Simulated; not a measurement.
# Dy10Ru4, PBE: a self-consistent calculation at fixed positions

Program: an electronic-structure code (development build), plane waves with its own PAW datasets. The cell is strained, with displaced atoms. It was generated, and needn't be a real material.

## Input

Lengths are in Å, energies in eV and positions fractional. Keys for the starting density, mixing and convergence are left out.

```yaml
crystal:
  lattice:
    - [0.059781, 6.483711, 0.003906]
    - [8.030931, -3.167447, -0.021919]
    - [0.961485, 0.004234, -7.154842]
  atoms:
    - { symbol: Dy, position: [0.230746, 0.17561, 0.612098] }
    - { symbol: Dy, position: [0.033104, 0.859796, 0.88206] }
    - { symbol: Dy, position: [0.788954, 0.809243, 0.420934] }
    - { symbol: Dy, position: [0.00247, 0.189734, 0.100433] }
    - { symbol: Ru, position: [0.418863, 0.215812, 0.922931] }
    - { symbol: Ru, position: [0.153121, 0.763896, 0.582001] }
    - { symbol: Ru, position: [0.614609, 0.804464, 0.063111] }
    - { symbol: Ru, position: [0.802684, 0.20519, 0.436406] }
    - { symbol: Dy, position: [0.584864, 0.027086, 0.751565] }
    - { symbol: Dy, position: [0.345321, 0.969946, 0.251728] }
    - { symbol: Dy, position: [0.744347, 0.439728, 0.711937] }
    - { symbol: Dy, position: [0.341635, 0.561637, 0.802828] }
    - { symbol: Dy, position: [0.206588, 0.587228, 0.319708] }
    - { symbol: Dy, position: [0.66628, 0.444284, 0.178107] }
kpoints:
  mp_grid: { grid: [3, 3, 3], shift: [0.5, 0.0, 0.5] }
magnetization:
  spin_polarized: false
scf:
  occupations: { method: fermi_dirac }
  lower_state_search: "off"
hamiltonian:
  pseudopotentials: { kind: paw }
  xc: pbe
basis:
  ecutwfc: 420
```

## Result

- Free energy: -129534.3510 eV per cell, -9252.4536 eV per atom (its zero depends on the PAW datasets)
- Energy extrapolated to zero smearing: -129530.6733 eV per cell
- Valence electrons: 264
- k-points at the start of the run: 14
- Spin: not polarised

Electrons near each atom are the smooth valence density's integral over a sphere (radii in Å: Dy 1.40, Ru 1.40). The spheres may overlap, only waves up to 11 Å⁻¹ are summed, and the values aren't ionic charges.

| Atom | Electrons |
|---|---|
| Dy 1 | 18.05 |
| Dy 2 | 18.04 |
| Dy 3 | 17.95 |
| Dy 4 | 17.91 |
| Ru 5 | 15.37 |
| Ru 6 | 15.28 |
| Ru 7 | 15.05 |
| Ru 8 | 15.03 |
| Dy 9 | 18.11 |
| Dy 10 | 17.99 |
| Dy 11 | 18.02 |
| Dy 12 | 17.92 |
| Dy 13 | 17.96 |
| Dy 14 | 17.88 |

Long-wave Fourier components of the smooth valence density, as its integral over the cell times exp(-iG·r), in electrons:

| h k l | d, Å | Re | Im |
|---|---|---|---|
| 0 1 0 | 7.985 | 16.3 | 1.60 |
| 0 0 1 | 7.152 | 0.29 | 9.38 |
| 1 0 0 | 6.046 | -8.51 | -4.53 |
| 1 -1 0 | 5.969 | -5.59 | -15.1 |
| 0 1 1 | 5.728 | 9.48 | -6.33 |
| 0 1 -1 | 5.001 | -5.48 | -9.25 |
| 1 0 1 | 4.736 | -7.55 | -8.58 |
| 1 -1 -1 | 4.704 | 0.86 | -3.11 |
| 1 0 -1 | 4.507 | -27.7 | 9.82 |
| 1 -1 1 | 4.470 | 37.7 | 6.41 |
| 1 1 0 | 4.152 | 13.1 | -0.13 |
| 1 -2 0 | 4.077 | 10.8 | -1.91 |
| 0 2 0 | 3.993 | -7.93 | -2.56 |
| 1 1 1 | 3.767 | -25.2 | -10.2 |

This state isn't known to be the ground state.
